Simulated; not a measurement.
# Yb2Se2, PBE: a self-consistent calculation at fixed positions

Program: an electronic-structure code (development build), plane waves with its own PAW datasets. The cell is strained, with displaced atoms. It was generated, and needn't be a real material.

## Input

Lengths are in Å, energies in eV and positions fractional. Keys for the starting density, mixing and convergence are left out.

```yaml
crystal:
  lattice:
    - [-2.930623, -0.002799, 2.966657]
    - [2.988905, -0.032801, 3.024939]
    - [-0.030002, 5.996821, -0.0356]
  atoms:
    - { symbol: Yb, position: [0.984533, 0.966921, 0.488905] }
    - { symbol: Yb, position: [0.474452, 0.511304, 0.009713] }
    - { symbol: Se, position: [0.999431, 0.010445, 0.011644] }
    - { symbol: Se, position: [0.528169, 0.481099, 0.520593] }
kpoints:
  mp_grid: { grid: [4, 4, 3], shift: [0.0, 0.5, 0.0] }
magnetization:
  spin_polarized: false
scf:
  occupations: { method: fermi_dirac }
  lower_state_search: "off"
hamiltonian:
  pseudopotentials: { kind: paw }
  xc: pbe
basis:
  ecutwfc: 420
```

## Result

- Free energy: -38535.7713 eV per cell, -9633.9428 eV per atom (its zero depends on the PAW datasets)
- Energy extrapolated to zero smearing: -38535.7154 eV per cell
- Valence electrons: 80
- k-points at the start of the run: 24
- Spin: not polarised

Electrons near each atom are the smooth valence density's integral over a sphere (radii in Å: Yb 1.40, Se 1.40). The spheres may overlap, only waves up to 11 Å⁻¹ are summed, and the values aren't ionic charges.

| Atom | Electrons |
|---|---|
| Yb 1 | 22.04 |
| Yb 2 | 22.03 |
| Se 3 | 15.16 |
| Se 4 | 15.16 |

Long-wave Fourier components of the smooth valence density, as its integral over the cell times exp(-iG·r), in electrons:

| h k l | d, Å | Re | Im |
|---|---|---|---|
| 0 0 1 | 5.996 | 0.09 | -1.99 |
| 0 1 0 | 4.252 | -0.30 | 2.97 |
| 1 0 0 | 4.170 | 0.36 | 1.14 |
| 0 1 -1 | 3.494 | -11.9 | 0.77 |
| 0 1 1 | 3.443 | -11.0 | -4.32 |
| 1 0 -1 | 3.425 | -11.3 | -4.04 |
| 1 0 1 | 3.421 | -11.9 | -9.14 |
| 0 0 2 | 2.998 | 54.1 | -4.11 |
| 1 1 0 | 2.995 | 53.9 | 5.10 |
| 1 -1 0 | 2.959 | 53.3 | -0.47 |
| 1 1 -1 | 2.692 | 0.28 | -1.87 |
| 1 1 1 | 2.667 | 1.15 | -4.66 |
| 1 -1 1 | 2.664 | 0.68 | 7.30 |
| 1 -1 -1 | 2.643 | -0.36 | 10.2 |

This state isn't known to be the ground state.
